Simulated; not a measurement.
# Ba5Cd2Sb4O2, PBE: a self-consistent calculation at fixed positions

Program: an electronic-structure code (development build), plane waves with its own PAW datasets. The cell is strained, with displaced atoms. It was generated, and needn't be a real material.

## Input

Lengths are in Å, energies in eV and positions fractional. Keys for the starting density, mixing and convergence are left out.

```yaml
crystal:
  lattice:
    - [-0.013425, 5.022568, 0.01306]
    - [8.84381, -2.534776, -0.000173]
    - [-0.367047, 2.48833, -9.214896]
  atoms:
    - { symbol: Ba, position: [0.019962, 0.345649, 0.296761] }
    - { symbol: Ba, position: [0.975552, 0.651109, 0.697996] }
    - { symbol: Ba, position: [0.294183, 0.953511, 0.350276] }
    - { symbol: Ba, position: [0.706652, 0.047024, 0.649009] }
    - { symbol: Ba, position: [0.995943, 0.003724, 0.998004] }
    - { symbol: Cd, position: [0.268505, 0.402286, 0.878822] }
    - { symbol: Cd, position: [0.734424, 0.601025, 0.119133] }
    - { symbol: Sb, position: [0.371775, 0.717869, 0.991974] }
    - { symbol: Sb, position: [0.641414, 0.282362, 0.007956] }
    - { symbol: Sb, position: [0.38498, 0.348859, 0.574587] }
    - { symbol: Sb, position: [0.600973, 0.647359, 0.433857] }
    - { symbol: O, position: [0.122184, 0.945304, 0.684747] }
    - { symbol: O, position: [0.872053, 0.060112, 0.313873] }
kpoints:
  mp_grid: { grid: [4, 2, 2], shift: [0.0, 0.5, 0.0] }
magnetization:
  spin_polarized: false
scf:
  occupations: { method: fermi_dirac }
  lower_state_search: "off"
hamiltonian:
  pseudopotentials: { kind: paw }
  xc: pbe
basis:
  ecutwfc: 420
```

## Result

- Free energy: -73341.8184 eV per cell, -5641.6783 eV per atom (its zero depends on the PAW datasets)
- Energy extrapolated to zero smearing: -73341.7935 eV per cell
- Valence electrons: 162
- k-points at the start of the run: 8
- Spin: not polarised

Electrons near each atom are the smooth valence density's integral over a sphere (radii in Å: Ba 1.40, Cd 1.40, Sb 1.40, O 0.95). The spheres may overlap, only waves up to 11 Å⁻¹ are summed, and the values aren't ionic charges.

| Atom | Electrons |
|---|---|
| Ba 1 | 7.39 |
| Ba 2 | 7.38 |
| Ba 3 | 7.35 |
| Ba 4 | 7.36 |
| Ba 5 | 7.36 |
| Cd 6 | 18.73 |
| Cd 7 | 18.71 |
| Sb 8 | 13.15 |
| Sb 9 | 13.16 |
| Sb 10 | 13.12 |
| Sb 11 | 13.12 |
| O 12 | 5.54 |
| O 13 | 5.54 |

Long-wave Fourier components of the smooth valence density, as its integral over the cell times exp(-iG·r), in electrons:

| h k l | d, Å | Re | Im |
|---|---|---|---|
| 0 0 1 | 9.221 | 18.8 | 0.84 |
| 0 1 0 | 8.830 | -26.8 | -0.39 |
| 0 1 -1 | 6.508 | -25.5 | 0.48 |
| 0 1 1 | 6.254 | -4.92 | -0.52 |
| 1 -1 1 | 4.686 | -12.8 | 1.42 |
| 1 0 0 | 4.685 | -14.9 | 0.37 |
| 1 -1 0 | 4.673 | 29.4 | 1.80 |
| 1 0 1 | 4.649 | 25.6 | 1.11 |
| 0 0 2 | 4.611 | 25.3 | -1.02 |
| 0 2 0 | 4.415 | 1.71 | -1.02 |
| 0 1 -2 | 4.155 | -21.4 | 0.83 |
| 0 2 -1 | 4.045 | 12.6 | -0.38 |
| 0 1 2 | 4.022 | -6.49 | 1.38 |
| 0 2 1 | 3.922 | -30.3 | 0.71 |

This state isn't known to be the ground state.
